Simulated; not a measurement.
# Bi4F12, a composed functional: a self-consistent calculation at fixed positions

Program: an electronic-structure code (development build), plane waves with its own PAW datasets. The cell is disordered. It was generated, and needn't be a real material.

## Input

Lengths are in Å, energies in eV and positions fractional. Keys for the starting density, mixing and convergence are left out.

```yaml
crystal:
  lattice:
    - [6.25815, 1.329115, 0.561454]
    - [0.32214, 6.203802, 0.219327]
    - [0.675636, 0.411404, 6.445125]
  atoms:
    - { symbol: Bi, position: [0.777211, 0.397017, 0.609991] }
    - { symbol: Bi, position: [0.905312, 0.754784, 0.894885] }
    - { symbol: Bi, position: [0.323436, 0.357312, 0.445221] }
    - { symbol: Bi, position: [0.808959, 0.911239, 0.396432] }
    - { symbol: F, position: [0.984846, 0.427073, 0.199689] }
    - { symbol: F, position: [0.254193, 0.805155, 0.386543] }
    - { symbol: F, position: [0.394826, 0.719452, 0.64231] }
    - { symbol: F, position: [0.267783, 0.950726, 0.997586] }
    - { symbol: F, position: [0.170678, 0.338704, 0.919515] }
    - { symbol: F, position: [0.089077, 0.104097, 0.784811] }
    - { symbol: F, position: [0.328507, 0.626693, 0.94931] }
    - { symbol: F, position: [0.13888, 0.109762, 0.259306] }
    - { symbol: F, position: [0.519803, 0.934043, 0.760791] }
    - { symbol: F, position: [0.551513, 0.592328, 0.134563] }
    - { symbol: F, position: [0.48664, 0.918362, 0.184235] }
    - { symbol: F, position: [0.494768, 0.21604, 0.898545] }
kpoints:
  mp_grid: { grid: [3, 3, 3], shift: [0.5, 0.5, 0.0] }
magnetization:
  spin_polarized: false
scf:
  occupations: { method: fermi_dirac }
  lower_state_search: "off"
hamiltonian:
  pseudopotentials: { kind: paw }
  xc:
    exchange: { pbe: { weight: 1.0, kappa: 1.112, mu: 0.274 } }
    correlation: pbe
basis:
  ecutwfc: 420
```

## Result

- Free energy: -59757.0072 eV per cell, -3734.8129 eV per atom (its zero depends on the PAW datasets)
- Energy extrapolated to zero smearing: -59756.7510 eV per cell
- Valence electrons: 144
- k-points at the start of the run: 14
- Spin: not polarised

Electrons near each atom are the smooth valence density's integral over a sphere (radii in Å: Bi 1.40, F 0.96). The spheres may overlap, only waves up to 11 Å⁻¹ are summed, and the values aren't ionic charges.

| Atom | Electrons |
|---|---|
| Bi 1 | 12.50 |
| Bi 2 | 12.36 |
| Bi 3 | 12.32 |
| Bi 4 | 12.50 |
| F 5 | 6.57 |
| F 6 | 6.54 |
| F 7 | 6.54 |
| F 8 | 6.45 |
| F 9 | 6.52 |
| F 10 | 6.56 |
| F 11 | 6.49 |
| F 12 | 6.55 |
| F 13 | 6.54 |
| F 14 | 6.55 |
| F 15 | 6.53 |
| F 16 | 6.52 |

Long-wave Fourier components of the smooth valence density, as its integral over the cell times exp(-iG·r), in electrons:

| h k l | d, Å | Re | Im |
|---|---|---|---|
| 0 0 1 | 6.351 | 4.28 | 3.09 |
| 1 0 0 | 6.098 | -4.53 | -15.2 |
| 0 1 0 | 5.993 | 4.57 | 7.48 |
| 1 1 0 | 4.921 | -7.99 | -10.1 |
| 1 0 1 | 4.862 | -4.69 | -12.9 |
| 0 1 1 | 4.482 | 5.08 | 4.21 |
| 1 1 1 | 4.309 | -12.0 | -1.47 |
| 0 1 -1 | 4.245 | 0.70 | 9.18 |
| 1 0 -1 | 4.047 | 4.11 | -8.29 |
| 1 -1 0 | 3.830 | 6.24 | 5.17 |
| 1 1 -1 | 3.574 | -7.86 | -6.80 |
| 1 -1 1 | 3.401 | 6.17 | -11.4 |
| 0 0 2 | 3.176 | 1.28 | 17.2 |
| 1 -1 -1 | 3.171 | -6.66 | -0.46 |

This state isn't known to be the ground state.
